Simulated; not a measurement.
# Cu2CaS2, a composed functional: a self-consistent calculation at fixed positions

Program: an electronic-structure code (development build), plane waves with its own PAW datasets. The cell matches entry 4001658 of the Crystallography Open Database, at 1.021 times its volume per atom.

## Input

Lengths are in Å, energies in eV and positions fractional. Keys for the starting density, mixing and convergence are left out.

```yaml
crystal:
  lattice:
    - [1.983976, 3.436348, 0.0]
    - [-1.983976, 3.436348, 0.0]
    - [0.0, 0.0, 6.569278]
  atoms:
    - { symbol: Cu, position: [0.3333, 0.3334, 0.37649], spin: 1.0 }
    - { symbol: Cu, position: [0.6667, 0.6666, 0.62351], spin: 1.0 }
    - { symbol: Ca, position: [0.0, 0.0, 0.0], spin: 0.0 }
    - { symbol: S, position: [0.3333, 0.3334, 0.7463], spin: 0.0 }
    - { symbol: S, position: [0.6667, 0.6666, 0.2537], spin: 0.0 }
kpoints:
  mp_grid: { grid: [3, 3, 2], shift: [0, 0, 0] }
magnetization:
  spin_polarized: true
scf:
  occupations: { method: fermi_dirac }
hamiltonian:
  pseudopotentials: { kind: paw }
  xc: { exchange: pbe, correlation: pbe, exx: { coeff: 0.094 } }
basis:
  ecutwfc: 420
```

## Result

The hybrid ran on the mesh above. Its free energy and density were then corrected to a 5×5×3 mesh, by adding the change that a PBE run showed between the two meshes.

- Free energy: -16876.4577 eV per cell, -3375.2915 eV per atom (its zero depends on the PAW datasets)
- Valence electrons: 60
- k-points at the start of the run: 8
- Spin: collinear, with every site's spin moment under 0.01 μB

Electrons near each atom are the smooth valence density's integral over a sphere (radii in Å: Cu 1.40, Ca 1.40, S 1.32). The spheres may overlap, only waves up to 11 Å⁻¹ are summed, and the values aren't ionic charges.

| Atom | Electrons |
|---|---|
| Cu 1 | 18.53 |
| Cu 2 | 18.53 |
| Ca 3 | 8.49 |
| S 4 | 5.47 |
| S 5 | 5.47 |

Long-wave Fourier components of the smooth valence density, as its integral over the cell times exp(-iG·r), in electrons:

| h k l | d, Å | Re | Im |
|---|---|---|---|
| 0 0 1 | 6.569 | -17.2 | 0.00 |
| 1 0 0 | 3.436 | -12.4 | 0.00 |
| 1 1 0 | 3.436 | -12.4 | 0.00 |
| 0 1 0 | 3.436 | -12.5 | 0.00 |
| 0 0 2 | 3.285 | 0.47 | 0.00 |
| 1 0 1 | 3.045 | 3.04 | 0.00 |
| 1 0 -1 | 3.045 | 29.3 | 0.00 |
| 1 1 1 | 3.045 | 29.3 | 0.00 |
| 1 1 -1 | 3.045 | 3.04 | 0.00 |
| 0 1 1 | 3.045 | 3.05 | 0.00 |
| 0 1 -1 | 3.045 | 29.3 | 0.00 |
| 1 0 2 | 2.374 | 28.1 | 0.00 |
| 1 0 -2 | 2.374 | -16.5 | 0.00 |
| 1 1 2 | 2.374 | -16.5 | 0.00 |

This state isn't known to be the ground state.
